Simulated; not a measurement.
# Ta4O10, RPBE: a self-consistent calculation at fixed positions

Program: an electronic-structure code (development build), plane waves with its own PAW datasets. The cell is strained, with displaced atoms. It was generated, and needn't be a real material.

## Input

Lengths are in Å, energies in eV and positions fractional. Keys for the starting density, mixing and convergence are left out.

```yaml
crystal:
  lattice:
    - [6.22248402, 2.39171697, 0.06556786]
    - [6.22618601, -2.4014685, 0.04186953]
    - [1.28107308, -0.02719541, -5.30828732]
  atoms:
    - { symbol: Ta, position: [0.38042211, 0.88732171, 0.74146716] }
    - { symbol: Ta, position: [0.08461752, 0.63286808, 0.73995625] }
    - { symbol: Ta, position: [0.61645368, 0.09630373, 0.26622682] }
    - { symbol: Ta, position: [0.87181241, 0.40626485, 0.21409933] }
    - { symbol: O, position: [0.11355721, 0.8899935, 0.75827689] }
    - { symbol: O, position: [0.91224394, 0.09741248, 0.24454016] }
    - { symbol: O, position: [0.4398929, 0.34290386, 0.03201239] }
    - { symbol: O, position: [0.64592575, 0.54576129, 0.49813947] }
    - { symbol: O, position: [0.56512109, 0.66153223, 0.96825268] }
    - { symbol: O, position: [0.34021148, 0.41704549, 0.48967001] }
    - { symbol: O, position: [0.7006965, 0.87838973, 0.63305331] }
    - { symbol: O, position: [0.11248475, 0.28392885, 0.85873823] }
    - { symbol: O, position: [0.27582701, 0.1232578, 0.3402637] }
    - { symbol: O, position: [0.85743045, 0.74850553, 0.11539588] }
kpoints:
  mp_grid: { grid: [4, 4, 4], shift: [0.0, 0.5, 0.5] }
magnetization:
  spin_polarized: false
scf:
  occupations: { method: gaussian, width: 0.0125 }
  lower_state_search: "off"
hamiltonian:
  pseudopotentials: { kind: paw }
  xc: rpbe
basis:
  ecutwfc: 420
```

## Result

- Free energy: -45479.6008 eV per cell, -3248.5429 eV per atom (its zero depends on the PAW datasets)
- Energy extrapolated to zero smearing: -45479.6008 eV per cell
- Valence electrons: 112
- k-points at the start of the run: 32
- Spin: not polarised

Electrons near each atom are the smooth valence density's integral over a sphere (radii in Å: Ta 1.40, O 0.95). The spheres may overlap, only waves up to 11 Å⁻¹ are summed, and the values aren't ionic charges.

| Atom | Electrons |
|---|---|
| Ta 1 | 13.43 |
| Ta 2 | 12.16 |
| Ta 3 | 13.15 |
| Ta 4 | 12.36 |
| O 5 | 5.98 |
| O 6 | 5.87 |
| O 7 | 6.04 |
| O 8 | 5.87 |
| O 9 | 6.26 |
| O 10 | 5.94 |
| O 11 | 5.91 |
| O 12 | 5.84 |
| O 13 | 5.81 |
| O 14 | 5.90 |

Long-wave Fourier components of the smooth valence density, as its integral over the cell times exp(-iG·r), in electrons:

| h k l | d, Å | Re | Im |
|---|---|---|---|
| 1 1 0 | 6.063 | -10.5 | -1.07 |
| 0 0 1 | 5.319 | 1.22 | -0.23 |
| 1 1 1 | 4.540 | 2.40 | -2.51 |
| 1 0 0 | 4.459 | -1.80 | 1.46 |
| 0 1 0 | 4.456 | 0.26 | 1.61 |
| 1 1 -1 | 3.614 | -2.63 | -2.66 |
| 0 1 1 | 3.583 | -28.1 | -0.13 |
| 1 0 1 | 3.549 | 26.4 | 3.51 |
| 1 0 -1 | 3.299 | -15.7 | 0.23 |
| 0 1 -1 | 3.271 | 21.0 | 0.73 |
| 2 1 0 | 3.091 | 2.42 | -0.57 |
| 1 2 0 | 3.089 | 1.51 | 1.56 |
| 2 2 0 | 3.032 | -25.5 | -4.26 |
| 2 2 1 | 2.935 | -0.11 | 4.33 |

This state isn't known to be the ground state.
